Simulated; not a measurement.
# Ti4Sn2, a composed functional: a self-consistent calculation at fixed positions

Program: an electronic-structure code (development build), plane waves with its own PAW datasets. The cell matches entry 1527932 of the Crystallography Open Database, at 0.971 times its volume per atom.

## Input

Lengths are in Å, energies in eV and positions fractional. Keys for the starting density, mixing and convergence are left out.

```yaml
crystal:
  lattice:
    - [4.607981, 0.0, 0.0]
    - [-2.303991, 3.990632, 0.0]
    - [0.0, 0.0, 5.644851]
  atoms:
    - { symbol: Ti, position: [0.3333, 0.6667, 0.75] }
    - { symbol: Ti, position: [0.6666, 0.3333, 0.25] }
    - { symbol: Sn, position: [0.3333, 0.6667, 0.25] }
    - { symbol: Sn, position: [0.6666, 0.3333, 0.75] }
    - { symbol: Ti, position: [0.0, 0.0, 0.0] }
    - { symbol: Ti, position: [0.0, 0.0, 0.5] }
kpoints:
  mp_grid: { grid: [3, 3, 2], shift: [0, 0, 0] }
magnetization:
  spin_polarized: false
scf:
  occupations: { method: fermi_dirac }
hamiltonian:
  pseudopotentials: { kind: paw }
  xc: { preset: r2scan0, exx: 0.085 }
basis:
  ecutwfc: 500
```

## Result

The hybrid ran on the mesh above. Its free energy and density were then corrected to a 5×5×3 mesh, by adding the change that an r2SCAN run showed between the two meshes.

- Free energy: -22094.8100 eV per cell, -3682.4683 eV per atom (its zero depends on the PAW datasets)
- Valence electrons: 76
- k-points at the start of the run: 8
- Spin: not polarised

Electrons near each atom are the smooth valence density's integral over a sphere (radii in Å: Ti 1.40, Sn 1.40). The spheres may overlap, only waves up to 11 Å⁻¹ are summed, and the values aren't ionic charges.

| Atom | Electrons |
|---|---|
| Ti 1 | 11.04 |
| Ti 2 | 11.04 |
| Sn 3 | 12.64 |
| Sn 4 | 12.64 |
| Ti 5 | 10.89 |
| Ti 6 | 10.89 |

Long-wave Fourier components of the smooth valence density, as its integral over the cell times exp(-iG·r), in electrons:

| h k l | d, Å | Re | Im |
|---|---|---|---|
| 0 1 0 | 3.991 | -1.17 | 0.00 |
| 1 0 0 | 3.991 | -1.18 | -0.01 |
| 1 -1 0 | 3.991 | -1.18 | -0.01 |
| 0 1 1 | 3.259 | 1.73 | 0.00 |
| 0 1 -1 | 3.259 | -1.73 | 0.00 |
| 1 0 1 | 3.259 | -1.73 | 0.00 |
| 1 0 -1 | 3.259 | 1.73 | 0.00 |
| 1 -1 1 | 3.259 | 1.73 | 0.00 |
| 1 -1 -1 | 3.259 | -1.73 | 0.00 |
| 0 0 2 | 2.822 | -15.8 | 0.00 |
| 0 1 2 | 2.304 | 23.1 | 0.00 |
| 0 1 -2 | 2.304 | 23.1 | 0.00 |
| 1 0 2 | 2.304 | 23.2 | 0.00 |
| 1 0 -2 | 2.304 | 23.2 | 0.00 |

This state isn't known to be the ground state.
